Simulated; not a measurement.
# Sm2H4Hf2Si2Se2, a composed functional: a self-consistent calculation at fixed positions

Program: an electronic-structure code (development build), plane waves with its own PAW datasets. The cell is a stack of two films. It was generated, and needn't be a real material.

## Input

Lengths are in Å, energies in eV and positions fractional. Keys for the starting density, mixing and convergence are left out.

```yaml
crystal:
  lattice:
    - [3.750553, 0.070681, 0.032927]
    - [1.025102, 3.551938, 0.015886]
    - [0.138439, 0.033691, 16.146956]
  atoms:
    - { symbol: Sm, position: [0.940571, 0.92314, 0.167813] }
    - { symbol: Sm, position: [0.264491, 0.23086, 0.358123] }
    - { symbol: H, position: [0.866432, 0.911474, 0.015157] }
    - { symbol: H, position: [0.245668, 0.1952, 0.226494] }
    - { symbol: H, position: [0.602517, 0.489778, 0.130205] }
    - { symbol: H, position: [0.957957, 0.932752, 0.304336] }
    - { symbol: Hf, position: [0.949501, 0.504133, 0.482764] }
    - { symbol: Hf, position: [0.386186, 0.010649, 0.750898] }
    - { symbol: Si, position: [0.930109, 0.060564, 0.887926] }
    - { symbol: Si, position: [0.444689, 0.528135, 0.901084] }
    - { symbol: Se, position: [0.942464, 0.493208, 0.681631] }
    - { symbol: Se, position: [0.412494, 0.025196, 0.556321] }
kpoints:
  mp_grid: { grid: [5, 5, 2], shift: [0.0, 0.5, 0.5] }
magnetization:
  spin_polarized: false
scf:
  occupations: { method: fermi_dirac }
  lower_state_search: "off"
hamiltonian:
  pseudopotentials: { kind: paw }
  xc: { exchange: { pbe: 0.77, slater: 0.23 }, correlation: lda }
basis:
  ecutwfc: 420
```

## Result

- Free energy: -60262.2770 eV per cell, -5021.8564 eV per atom (its zero depends on the PAW datasets)
- Energy extrapolated to zero smearing: -60261.6094 eV per cell
- Valence electrons: 128
- k-points at the start of the run: 25
- Spin: not polarised

Electrons near each atom are the smooth valence density's integral over a sphere (radii in Å: Sm 1.40, H 0.66, Hf 1.40, Si 1.40, Se 1.40). The spheres may overlap, only waves up to 11 Å⁻¹ are summed, and the values aren't ionic charges.

| Atom | Electrons |
|---|---|
| Sm 1 | 13.70 |
| Sm 2 | 14.07 |
| H 3 | 0.59 |
| H 4 | 0.73 |
| H 5 | 0.67 |
| H 6 | 0.70 |
| Hf 7 | 24.37 |
| Hf 8 | 24.08 |
| Si 9 | 3.51 |
| Si 10 | 3.45 |
| Se 11 | 15.39 |
| Se 12 | 15.32 |

Long-wave Fourier components of the smooth valence density, as its integral over the cell times exp(-iG·r), in electrons:

| h k l | d, Å | Re | Im |
|---|---|---|---|
| 0 0 1 | 16.145 | -41.2 | 18.9 |
| 0 0 2 | 8.072 | -8.44 | -8.15 |
| 0 0 3 | 5.382 | -18.0 | -21.5 |
| 0 0 4 | 4.036 | 21.1 | 14.5 |
| 1 0 0 | 3.584 | 14.1 | -14.4 |
| 0 1 0 | 3.532 | 10.4 | -9.00 |
| 1 0 1 | 3.510 | -1.93 | -10.3 |
| 1 0 -1 | 3.487 | -15.1 | 24.4 |
| 0 1 1 | 3.453 | 14.7 | 15.1 |
| 0 1 -1 | 3.448 | 17.6 | 4.60 |
| 1 0 2 | 3.294 | 22.2 | 6.32 |
| 1 0 -2 | 3.257 | 1.32 | 17.0 |
| 0 1 2 | 3.240 | -13.6 | -6.21 |
| 0 1 -2 | 3.231 | -35.8 | 8.56 |

This state isn't known to be the ground state.
